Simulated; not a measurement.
# AsF6Cs2, a composed functional: a self-consistent calculation at fixed positions

Program: an electronic-structure code (development build), plane waves with its own PAW datasets. The cell is a known structure type with other elements put in, at an estimated volume, with no exact symmetry. It was generated, and needn't be a real material.

## Input

Lengths are in Å, energies in eV and positions fractional. Keys for the starting density, mixing and convergence are left out.

```yaml
crystal:
  lattice:
    - [6.30764693, 0.09337482, -0.03391525]
    - [-3.07295841, 5.43209047, -0.06678488]
    - [-0.02668121, -0.07607146, 4.96936613]
  atoms:
    - { symbol: As, position: [0.998226, 0.995593, 0.982508] }
    - { symbol: F, position: [0.296393, 0.19972, 0.203739] }
    - { symbol: F, position: [0.843426, 0.165257, 0.212532] }
    - { symbol: F, position: [0.880046, 0.724498, 0.216379] }
    - { symbol: F, position: [0.134585, 0.315303, 0.769053] }
    - { symbol: F, position: [0.115152, 0.846462, 0.772158] }
    - { symbol: F, position: [0.750809, 0.919199, 0.810561] }
    - { symbol: Cs, position: [0.34423, 0.717154, 0.316353] }
    - { symbol: Cs, position: [0.666562, 0.330036, 0.679076] }
kpoints:
  mp_grid: { grid: [3, 4, 4], shift: [0.5, 0.0, 0.0] }
magnetization:
  spin_polarized: false
scf:
  occupations: { method: fermi_dirac }
  lower_state_search: "off"
hamiltonian:
  pseudopotentials: { kind: paw }
  xc:
    exchange: { pbe: { weight: 1.0, kappa: 1.074, mu: 0.1681 } }
    correlation: pbesol
basis:
  ecutwfc: 420
```

## Result

- Free energy: -20944.0767 eV per cell, -2327.1196 eV per atom (its zero depends on the PAW datasets)
- Energy extrapolated to zero smearing: -20944.0128 eV per cell
- Valence electrons: 75
- k-points at the start of the run: 26
- Spin: not polarised

Electrons near each atom are the smooth valence density's integral over a sphere (radii in Å: As 1.40, F 0.96, Cs 1.40). The spheres may overlap, only waves up to 11 Å⁻¹ are summed, and the values aren't ionic charges.

| Atom | Electrons |
|---|---|
| As 1 | 15.75 |
| F 2 | 6.66 |
| F 3 | 6.66 |
| F 4 | 6.69 |
| F 5 | 6.65 |
| F 6 | 6.75 |
| F 7 | 6.87 |
| Cs 8 | 6.70 |
| Cs 9 | 6.70 |

Long-wave Fourier components of the smooth valence density, as its integral over the cell times exp(-iG·r), in electrons:

| h k l | d, Å | Re | Im |
|---|---|---|---|
| 1 0 0 | 5.535 | 22.1 | 1.27 |
| 0 1 0 | 5.475 | 19.6 | -2.16 |
| 1 -1 0 | 5.396 | 16.6 | 0.87 |
| 0 0 1 | 4.967 | 16.2 | 1.10 |
| 1 0 -1 | 3.742 | 15.5 | -2.56 |
| 0 1 -1 | 3.736 | 14.9 | -2.35 |
| 1 -1 1 | 3.666 | 14.5 | 2.13 |
| 1 0 1 | 3.653 | 14.7 | 5.44 |
| 1 -1 -1 | 3.643 | 16.9 | 0.13 |
| 0 1 1 | 3.625 | 15.2 | 1.73 |
| 1 1 0 | 3.200 | 9.53 | 6.70 |
| 2 -1 0 | 3.153 | 8.46 | -2.89 |
| 1 -2 0 | 3.119 | 3.93 | 3.10 |
| 2 0 0 | 2.767 | -4.18 | 2.94 |

This state isn't known to be the ground state.
